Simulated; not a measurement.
# Cr2Cl4, a composed functional: a self-consistent calculation at fixed positions

Program: an electronic-structure code (development build), plane waves with its own PAW datasets. The cell is strained, with displaced atoms. It was generated, and needn't be a real material.

## Input

Lengths are in Å, energies in eV and positions fractional. Keys for the starting density, mixing and convergence are left out.

```yaml
crystal:
  lattice:
    - [6.467639, -0.007184, 0.083787]
    - [-0.006464, 5.679723, -0.00492]
    - [0.044039, -0.002874, 3.404336]
  atoms:
    - { symbol: Cr, position: [0.033904, 0.984905, 0.96848] }
    - { symbol: Cr, position: [0.521034, 0.534713, 0.457711] }
    - { symbol: Cl, position: [0.345737, 0.27018, 0.932849] }
    - { symbol: Cl, position: [0.659855, 0.710159, 0.943031] }
    - { symbol: Cl, position: [0.839021, 0.238162, 0.609436] }
    - { symbol: Cl, position: [0.170624, 0.775663, 0.467138] }
kpoints:
  mp_grid: { grid: [3, 3, 5], shift: [0.0, 0.5, 0.5] }
magnetization:
  spin_polarized: false
scf:
  occupations: { method: gaussian, width: 0.2613 }
  lower_state_search: "off"
hamiltonian:
  pseudopotentials: { kind: paw }
  xc: { exchange: { rpbe: 0.46, pbe: 0.54 }, correlation: pbe }
basis:
  ecutwfc: 420
```

## Result

- Free energy: -11085.7180 eV per cell, -1847.6197 eV per atom (its zero depends on the PAW datasets)
- Energy extrapolated to zero smearing: -11085.5043 eV per cell
- Valence electrons: 56
- k-points at the start of the run: 23
- Spin: not polarised

Electrons near each atom are the smooth valence density's integral over a sphere (radii in Å: Cr 1.40, Cl 1.28). The spheres may overlap, only waves up to 11 Å⁻¹ are summed, and the values aren't ionic charges.

| Atom | Electrons |
|---|---|
| Cr 1 | 13.28 |
| Cr 2 | 13.42 |
| Cl 3 | 6.23 |
| Cl 4 | 6.41 |
| Cl 5 | 6.26 |
| Cl 6 | 6.34 |

Long-wave Fourier components of the smooth valence density, as the integral over the cell of the density times exp(-iG·r), in electrons:

| h k l | d, Å | Re | Im |
|---|---|---|---|
| 1 0 0 | 6.466 | -0.74 | -1.06 |
| 0 1 0 | 5.680 | -0.57 | 3.49 |
| 1 -1 0 | 4.272 | 22.9 | -3.22 |
| 1 1 0 | 4.263 | 23.4 | -6.16 |
| 0 0 1 | 3.404 | 0.52 | 4.27 |
| 2 0 0 | 3.233 | 11.7 | -6.32 |
| 1 0 1 | 3.044 | 9.55 | 1.30 |
| 1 0 -1 | 2.980 | 12.8 | -5.94 |
| 0 1 -1 | 2.922 | 12.2 | -5.48 |
| 0 1 1 | 2.917 | 19.1 | 2.02 |
| 0 2 0 | 2.840 | 4.96 | -2.35 |
| 2 -1 0 | 2.812 | -12.4 | -3.53 |
| 2 1 0 | 2.807 | 11.8 | 0.95 |
| 1 -1 1 | 2.686 | 8.19 | -2.90 |

This state isn't known to be the ground state. Spin polarisation was switched off, and a magnetic state may lie much lower.
